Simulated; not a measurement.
# Ba2Re2P2F2, PBE: a self-consistent calculation at fixed positions

Program: an electronic-structure code (development build), plane waves with its own PAW datasets. The cell is a known structure type with other elements put in, at an estimated volume. It was generated, and needn't be a real material.

## Input

Lengths are in Å, energies in eV and positions fractional. Keys for the starting density, mixing and convergence are left out.

```yaml
crystal:
  lattice:
    - [4.158627, 0.0, 0.0]
    - [0.0, 4.158627, 0.0]
    - [0.0, 0.0, 9.462635]
  atoms:
    - { symbol: Ba, position: [0.25, 0.25, 0.33177] }
    - { symbol: Ba, position: [0.75, 0.75, 0.66823] }
    - { symbol: Re, position: [0.25, 0.75, 0.0], spin: 2, spin_axis: [1.0, 0.0, 0.0] }
    - { symbol: Re, position: [0.75, 0.25, 0.0], spin: 2, spin_axis: [-0.5, 0.86602, 0.0] }
    - { symbol: P, position: [0.75, 0.75, 0.1491] }
    - { symbol: P, position: [0.25, 0.25, 0.8509] }
    - { symbol: F, position: [0.25, 0.75, 0.5] }
    - { symbol: F, position: [0.75, 0.25, 0.5] }
kpoints:
  mp_grid: { grid: [4, 4, 2], shift: [0.5, 0.5, 0.5] }
magnetization:
  noncollinear: true
  spin_orbit: false
scf:
  occupations: { method: fermi_dirac, width: 0.0549 }
hamiltonian:
  pseudopotentials: { kind: paw }
  xc: pbe
basis:
  ecutwfc: 420
```

## Result

- Free energy: -36771.5197 eV per cell, -4596.4400 eV per atom (its zero depends on the PAW datasets)
- Energy extrapolated to zero smearing: -36771.4893 eV per cell
- Valence electrons: 74
- k-points at the start of the run: 3
- Spin: spinor wavefunctions
- Total spin moment of the cell: about (0.1, 0.2, 0.0) μB

Electrons near each atom are the smooth valence density's integral over a sphere (radii in Å: Ba 1.40, Re 1.40, P 1.39, F 0.96). The spheres may overlap, only waves up to 11 Å⁻¹ are summed, and the values aren't ionic charges. The spin moments are the program's own, under a smooth weight round each atom that overlaps its neighbours', so an atom can show some of a neighbour's spin and they needn't add up to the total.

| Atom | Electrons | Spin moment (x, y, z), μB |
|---|---|---|
| Ba 1 | 7.39 | 0.00, 0.00, 0.00 |
| Ba 2 | 7.39 | 0.00, 0.00, 0.00 |
| Re 3 | 13.61 | 0.03, 0.06, 0.00 |
| Re 4 | 13.61 | 0.03, 0.05, 0.00 |
| P 5 | 4.79 | 0.00, 0.00, 0.00 |
| P 6 | 4.79 | 0.00, 0.00, 0.00 |
| F 7 | 6.71 | 0.00, 0.00, 0.00 |
| F 8 | 6.71 | 0.00, 0.00, 0.00 |

Long-wave Fourier components of the smooth valence density, as its integral over the cell times exp(-iG·r), in electrons:

| h k l | d, Å | Re | Im |
|---|---|---|---|
| 0 0 1 | 9.463 | 11.1 | 0.00 |
| 0 0 2 | 4.731 | 27.6 | 0.00 |
| 0 1 1 | 3.807 | -4.27 | 0.00 |
| 0 1 -1 | 3.807 | 4.27 | 0.00 |
| 1 0 1 | 3.807 | -4.27 | 0.00 |
| 1 0 -1 | 3.807 | 4.27 | 0.00 |
| 0 0 3 | 3.154 | 9.52 | 0.00 |
| 0 1 2 | 3.124 | 9.95 | 0.00 |
| 0 1 -2 | 3.124 | -9.95 | 0.00 |
| 1 0 2 | 3.124 | 9.95 | 0.00 |
| 1 0 -2 | 3.124 | -9.95 | 0.00 |
| 1 1 0 | 2.941 | 16.9 | 0.00 |
| 1 -1 0 | 2.941 | -16.9 | 0.00 |
| 1 1 1 | 2.808 | 5.78 | 0.00 |

This state isn't known to be the ground state.
